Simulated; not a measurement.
# O8Te2S2, r2SCAN +U: a self-consistent calculation at fixed positions

Program: an electronic-structure code (development build), plane waves with its own PAW datasets. The cell is a known structure type with other elements put in, then strained and with its atoms displaced. It was generated, and needn't be a real material.

## Input

Lengths are in Å, energies in eV and positions fractional. Keys for the starting density, mixing and convergence are left out.

```yaml
crystal:
  lattice:
    - [4.21664, 0.001835, 0.00394]
    - [-0.077561, 6.891064, 0.119054]
    - [-2.059604, -3.340952, 6.265258]
  atoms:
    - { symbol: O, position: [0.35105, 0.787816, 0.208214] }
    - { symbol: Te, position: [0.362237, 0.115127, 0.228779] }
    - { symbol: O, position: [0.832079, 0.252927, 0.498399] }
    - { symbol: O, position: [0.669484, 0.060619, 0.097991] }
    - { symbol: O, position: [0.352698, 0.42209, 0.216698] }
    - { symbol: O, position: [0.832057, 0.759799, 0.506925] }
    - { symbol: S, position: [0.887694, 0.377529, 0.761683] }
    - { symbol: Te, position: [0.644211, 0.888814, 0.782652] }
    - { symbol: O, position: [0.097757, 0.959119, 0.914908] }
    - { symbol: O, position: [0.642004, 0.581718, 0.792644] }
    - { symbol: O, position: [0.629518, 0.188838, 0.768535] }
    - { symbol: S, position: [0.629949, 0.611075, 0.250634] }
kpoints:
  mp_grid: { grid: [5, 3, 3], shift: [0.0, 0.5, 0.0] }
magnetization:
  spin_polarized: false
scf:
  occupations: { method: fermi_dirac }
  lower_state_search: "off"
hamiltonian:
  pseudopotentials: { kind: paw }
  xc: r2scan
  hubbard:
    projectors: all-electron-ortho-atomic
    sites: [{ species: Te, l: p, u_eff: 6.12 }]
basis:
  ecutwfc: 500
```

## Result

- Free energy: -20331.0130 eV per cell, -1694.2511 eV per atom (its zero depends on the PAW datasets)
- Energy extrapolated to zero smearing: -20331.0130 eV per cell
- Valence electrons: 92
- k-points at the start of the run: 23
- Spin: not polarised

Electrons near each atom are the smooth valence density's integral over a sphere (radii in Å: O 0.95, Te 1.40, S 1.32). The spheres may overlap, only waves up to 11 Å⁻¹ are summed, and the values aren't ionic charges.

| Atom | Electrons |
|---|---|
| O 1 | 5.67 |
| Te 2 | 14.40 |
| O 3 | 5.71 |
| O 4 | 5.94 |
| O 5 | 5.80 |
| O 6 | 5.74 |
| S 7 | 6.14 |
| Te 8 | 14.25 |
| O 9 | 5.89 |
| O 10 | 5.70 |
| O 11 | 5.73 |
| S 12 | 6.42 |

Eigenvalues of the Hubbard occupation matrices (for one spin):

- Te 2 5p: 0.29 0.30 0.43
- Te 8 5p: 0.29 0.30 0.42

Long-wave Fourier components of the smooth valence density, as its integral over the cell times exp(-iG·r), in electrons:

| h k l | d, Å | Re | Im |
|---|---|---|---|
| 0 0 1 | 6.324 | 7.90 | -0.33 |
| 0 1 0 | 6.137 | 17.9 | -0.76 |
| 0 1 -1 | 5.965 | 18.0 | -0.14 |
| 1 0 0 | 4.003 | -19.8 | 14.7 |
| 1 0 -1 | 3.997 | 19.7 | -15.5 |
| 0 1 1 | 3.651 | 1.71 | 1.62 |
| 1 -1 0 | 3.614 | -0.16 | -0.28 |
| 1 1 -1 | 3.579 | 0.03 | 0.34 |
| 0 1 -2 | 3.543 | 3.46 | 0.83 |
| 0 2 -1 | 3.444 | 31.5 | -1.14 |
| 0 0 2 | 3.162 | -26.3 | 0.27 |
| 1 -1 -1 | 3.159 | 8.62 | 1.14 |
| 1 1 0 | 3.142 | -8.72 | -0.54 |
| 1 -1 1 | 3.117 | -8.88 | -0.96 |

This state isn't known to be the ground state.
